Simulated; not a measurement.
# Cu3BiS4, r2SCAN: a self-consistent calculation at fixed positions

Program: an electronic-structure code (development build), plane waves with its own PAW datasets. The cell is a known structure type with other elements put in, at an estimated volume. It was generated, and needn't be a real material.

## Input

Lengths are in Å, energies in eV and positions fractional. Keys for the starting density, mixing and convergence are left out.

```yaml
crystal:
  lattice:
    - [0.0, 5.41981737, 0.0]
    - [5.41981737, 0.0, 0.0]
    - [2.70990869, 2.70990869, -5.411766]
  atoms:
    - { symbol: Cu, position: [0.5, 0.5, 0.0] }
    - { symbol: Cu, position: [0.75, 0.25, 0.5] }
    - { symbol: Cu, position: [0.25, 0.75, 0.5] }
    - { symbol: Bi, position: [0.0, 0.0, 0.0] }
    - { symbol: S, position: [0.387, 0.387, 0.736] }
    - { symbol: S, position: [0.613, 0.123, 0.264] }
    - { symbol: S, position: [0.877, 0.877, 0.736] }
    - { symbol: S, position: [0.123, 0.613, 0.264] }
kpoints:
  mp_grid: { grid: [4, 4, 4], shift: [0.0, 0.0, 0.5] }
magnetization:
  spin_polarized: true
scf:
  occupations: { method: fermi_dirac }
hamiltonian:
  pseudopotentials: { kind: paw }
  xc: r2scan
total_charge: 2
basis:
  ecutwfc: 500
```

## Result

- Free energy: -35946.0961 eV per cell, -4493.2620 eV per atom (its zero depends on the PAW datasets)
- Energy extrapolated to zero smearing: -35945.9951 eV per cell
- Valence electrons: 94
- k-points at the start of the run: 11
- Spin: collinear, with every site's spin moment under 0.01 μB

Electrons near each atom are the smooth valence density's integral over a sphere (radii in Å: Cu 1.40, Bi 1.40, S 1.32). The spheres may overlap, only waves up to 11 Å⁻¹ are summed, and the values aren't ionic charges.

| Atom | Electrons |
|---|---|
| Cu 1 | 18.37 |
| Cu 2 | 18.55 |
| Cu 3 | 18.55 |
| Bi 4 | 12.86 |
| S 5 | 5.30 |
| S 6 | 5.30 |
| S 7 | 5.30 |
| S 8 | 5.30 |

Long-wave Fourier components of the smooth valence density, as its integral over the cell times exp(-iG·r), in electrons:

| h k l | d, Å | Re | Im |
|---|---|---|---|
| 0 0 1 | 5.412 | -7.09 | 0.00 |
| 0 1 0 | 4.846 | -6.10 | 0.00 |
| 0 1 1 | 4.846 | -6.10 | 0.00 |
| 1 0 0 | 4.846 | -6.10 | 0.00 |
| 1 0 1 | 4.846 | -6.10 | 0.00 |
| 1 1 1 | 3.832 | -6.28 | 0.00 |
| 1 -1 0 | 3.832 | -6.28 | 0.00 |
| 1 1 0 | 3.128 | 52.4 | 11.0 |
| 1 1 2 | 3.128 | 52.4 | -11.0 |
| 1 -1 1 | 3.128 | 52.4 | 11.0 |
| 1 -1 -1 | 3.128 | 52.4 | -11.0 |
| 0 1 2 | 3.003 | -6.52 | 0.00 |
| 1 0 2 | 3.003 | -6.52 | 0.00 |
| 0 1 -1 | 3.003 | -6.52 | 0.00 |

This state isn't known to be the ground state.
